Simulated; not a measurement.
# Sn2Co5B, PBE: a self-consistent calculation at fixed positions

Program: an electronic-structure code (development build), plane waves with its own PAW datasets. The cell is a crystal's, with a point defect. It was generated, and needn't be a real material.

## Input

Lengths are in Å, energies in eV and positions fractional. Keys for the starting density, mixing and convergence are left out.

```yaml
crystal:
  lattice:
    - [2.83432, 4.641639, 0.125698]
    - [-2.689175, 4.557839, 0.197605]
    - [-0.057716, 0.149823, 4.264018]
  atoms:
    - { symbol: Sn, position: [0.3469, 0.330887, 0.225259] }
    - { symbol: Sn, position: [0.660568, 0.67463, 0.752399] }
    - { symbol: Co, position: [0.827931, 0.820991, 0.259261] }
    - { symbol: Co, position: [0.181649, 0.657234, 0.748194] }
    - { symbol: Co, position: [0.333576, 0.839381, 0.258166] }
    - { symbol: B, position: [0.178721, 0.168155, 0.752252] }
    - { symbol: Co, position: [0.834392, 0.328602, 0.253734] }
    - { symbol: Co, position: [0.669709, 0.166654, 0.741406] }
kpoints:
  mp_grid: { grid: [4, 4, 4], shift: [0.0, 0.5, 0.0] }
magnetization:
  spin_polarized: false
scf:
  occupations: { method: fermi_dirac }
  lower_state_search: "off"
hamiltonian:
  pseudopotentials: { kind: paw }
  xc: pbe
basis:
  ecutwfc: 420
```

## Result

- Free energy: -37831.2933 eV per cell, -4728.9117 eV per atom (its zero depends on the PAW datasets)
- Energy extrapolated to zero smearing: -37831.0866 eV per cell
- Valence electrons: 116
- k-points at the start of the run: 32
- Spin: not polarised

Electrons near each atom are the smooth valence density's integral over a sphere (radii in Å: Sn 1.40, Co 1.39, B 1.15). The spheres may overlap, only waves up to 11 Å⁻¹ are summed, and the values aren't ionic charges.

| Atom | Electrons |
|---|---|
| Sn 1 | 12.54 |
| Sn 2 | 12.59 |
| Co 3 | 16.78 |
| Co 4 | 16.69 |
| Co 5 | 16.70 |
| B 6 | 2.24 |
| Co 7 | 16.65 |
| Co 8 | 16.72 |

Long-wave Fourier components of the smooth valence density, as its integral over the cell times exp(-iG·r), in electrons:

| h k l | d, Å | Re | Im |
|---|---|---|---|
| 1 0 0 | 4.800 | -5.09 | 11.0 |
| 0 1 0 | 4.664 | -2.64 | 10.8 |
| 1 1 0 | 4.590 | 9.91 | 10.1 |
| 0 0 1 | 4.255 | -1.08 | -12.4 |
| 0 1 1 | 3.241 | -3.71 | -7.74 |
| 1 1 1 | 3.237 | -19.3 | 7.66 |
| 1 0 1 | 3.204 | -1.73 | -8.01 |
| 1 0 -1 | 3.164 | 0.25 | 4.27 |
| 0 1 -1 | 3.054 | 0.43 | 4.50 |
| 1 1 -1 | 3.016 | 17.0 | -6.37 |
| 1 -1 0 | 2.760 | -19.8 | 1.39 |
| 2 1 0 | 2.713 | 1.85 | -2.96 |
| 1 2 0 | 2.640 | 1.93 | -5.06 |
| 2 0 0 | 2.400 | -35.7 | 10.2 |

This state isn't known to be the ground state.
